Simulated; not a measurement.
# Sr2B4Ir3, a composed functional: a self-consistent calculation at fixed positions

Program: an electronic-structure code (development build), plane waves with its own PAW datasets. The cell is a crystal's, with a point defect. It was generated, and needn't be a real material.

## Input

Lengths are in Å, energies in eV and positions fractional. Keys for the starting density, mixing and convergence are left out.

```yaml
crystal:
  lattice:
    - [0.09405, 4.655883, 2.97012]
    - [-0.225402, -4.682638, 3.011866]
    - [5.394367, 0.195507, -3.107841]
  atoms:
    - { symbol: Sr, position: [0.994685, 0.019497, 0.006981] }
    - { symbol: Sr, position: [0.733964, 0.224521, 0.495582] }
    - { symbol: B, position: [0.332789, 0.687492, 0.014531] }
    - { symbol: B, position: [0.675891, 0.314538, 0.002535] }
    - { symbol: B, position: [0.414324, 0.534814, 0.487499] }
    - { symbol: B, position: [0.063142, 0.933927, 0.475517] }
    - { symbol: Ir, position: [0.328491, 0.348989, 0.715912] }
    - { symbol: Ir, position: [0.375745, 0.877171, 0.773553] }
    - { symbol: Ir, position: [0.121179, 0.645492, 0.248509] }
kpoints:
  mp_grid: { grid: [2, 2, 2], shift: [0, 0, 0] }
magnetization:
  spin_polarized: false
scf:
  occupations: { method: fermi_dirac }
hamiltonian:
  pseudopotentials: { kind: paw }
  xc: { exchange: pbe, correlation: pbe, exx: { coeff: 0.207 } }
basis:
  ecutwfc: 420
```

## Result

The hybrid ran on the mesh above. Its free energy and density were then corrected to a 4×4×4 mesh, by adding the change that a PBE run showed between the two meshes.

- Free energy: -43521.1290 eV per cell, -4835.6810 eV per atom (its zero depends on the PAW datasets)
- Valence electrons: 83
- k-points at the start of the run: 8
- Spin: not polarised

Electrons near each atom are the smooth valence density's integral over a sphere (radii in Å: Sr 1.40, B 1.15, Ir 1.40). The spheres may overlap, only waves up to 11 Å⁻¹ are summed, and the values aren't ionic charges.

| Atom | Electrons |
|---|---|
| Sr 1 | 8.15 |
| Sr 2 | 8.12 |
| B 3 | 2.95 |
| B 4 | 2.87 |
| B 5 | 2.74 |
| B 6 | 3.25 |
| Ir 7 | 16.48 |
| Ir 8 | 16.36 |
| Ir 9 | 16.42 |

Long-wave Fourier components of the smooth valence density, as its integral over the cell times exp(-iG·r), in electrons:

| h k l | d, Å | Re | Im |
|---|---|---|---|
| 0 0 1 | 5.316 | -0.68 | 12.3 |
| 0 1 -1 | 4.695 | -4.98 | -1.30 |
| 1 -1 0 | 4.661 | -13.1 | 0.99 |
| 1 0 0 | 4.537 | -1.88 | -25.3 |
| 1 0 -1 | 4.537 | -6.00 | 21.9 |
| 0 1 0 | 4.435 | -0.38 | 2.81 |
| 1 -1 1 | 3.629 | -0.98 | 11.3 |
| 1 -1 -1 | 3.392 | 5.07 | -10.2 |
| 0 1 -2 | 3.006 | 13.9 | -16.2 |
| 1 1 -1 | 2.989 | -9.86 | 0.96 |
| 1 0 1 | 2.895 | 11.8 | -20.6 |
| 1 0 -2 | 2.894 | 8.39 | 24.5 |
| 0 1 1 | 2.805 | 13.3 | 12.6 |
| 1 -2 1 | 2.730 | 2.49 | -10.3 |

This state isn't known to be the ground state.
